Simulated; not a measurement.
# WI2C2, PBE +U with spin-orbit coupling: a self-consistent calculation at fixed positions

Program: an electronic-structure code (development build), plane waves with its own PAW datasets. The cell is a known structure type with other elements put in, at an estimated volume. It was generated, and needn't be a real material.

## Input

Lengths are in Å, energies in eV and positions fractional. Keys for the starting density, mixing and convergence are left out.

```yaml
crystal:
  lattice:
    - [0.0, 3.860099, 0.0]
    - [3.705395, 0.0, 0.0]
    - [1.852697, 1.93005, -8.218762]
  atoms:
    - { symbol: W, position: [0.0, 0.0, 0.0], spin: 1, spin_axis: [0.21435, 0.2233, -0.95089] }
    - { symbol: I, position: [0.16072, 0.16072, 0.67856] }
    - { symbol: I, position: [0.83928, 0.83928, 0.32144] }
    - { symbol: C, position: [0.5, 0.0, 0.0] }
    - { symbol: C, position: [0.0, 0.5, 0.0] }
kpoints:
  mp_grid: { grid: [5, 5, 3], shift: [0.0, 0.0, 0.0] }
magnetization:
  noncollinear: true
  spin_orbit: true
scf:
  occupations: { method: fermi_dirac }
hamiltonian:
  pseudopotentials: { kind: paw_fr }
  xc: pbe
  hubbard:
    sites: [{ species: W, l: d, u_eff: 3.2 }]
    projectors: all-electron-ortho-atomic
basis:
  ecutwfc: 420
```

## Result

- Free energy: -25932.4921 eV per cell, -5186.4984 eV per atom (its zero depends on the PAW datasets)
- Energy extrapolated to zero smearing: -25932.4369 eV per cell
- Valence electrons: 56
- k-points at the start of the run: 38
- Spin: spinor wavefunctions, with every site's spin moment under 0.01 μB

Electrons near each atom are the smooth valence density's integral over a sphere (radii in Å: W 1.40, I 1.40, C 1.06). The spheres may overlap, only waves up to 11 Å⁻¹ are summed, and the values aren't ionic charges.

| Atom | Electrons |
|---|---|
| W 1 | 13.77 |
| I 2 | 15.07 |
| I 3 | 15.07 |
| C 4 | 3.77 |
| C 5 | 3.98 |

Eigenvalues of the Hubbard occupation matrices (spin and orbital together):

- W 1 5d: 0.42 0.42 0.45 0.45 0.47 0.47 0.52 0.52 0.54 0.54

Long-wave Fourier components of the smooth valence density, as its integral over the cell times exp(-iG·r), in electrons:

| h k l | d, Å | Re | Im |
|---|---|---|---|
| 0 0 1 | 8.219 | 6.50 | 0.00 |
| 0 0 2 | 4.109 | -0.10 | 0.00 |
| 1 0 1 | 3.758 | 21.7 | 0.00 |
| 1 0 0 | 3.758 | 21.7 | 0.00 |
| 0 1 0 | 3.615 | 21.1 | 0.00 |
| 0 1 1 | 3.615 | 21.1 | 0.00 |
| 1 0 2 | 3.156 | -13.1 | 0.00 |
| 1 0 -1 | 3.156 | -13.1 | 0.00 |
| 0 1 -1 | 3.069 | -12.9 | 0.00 |
| 0 1 2 | 3.069 | -12.9 | 0.00 |
| 0 0 3 | 2.740 | 28.9 | 0.00 |
| 1 1 1 | 2.673 | 20.4 | 0.00 |
| 1 -1 0 | 2.673 | 20.4 | 0.00 |
| 1 -1 1 | 2.542 | -5.22 | 0.00 |

This state isn't known to be the ground state.
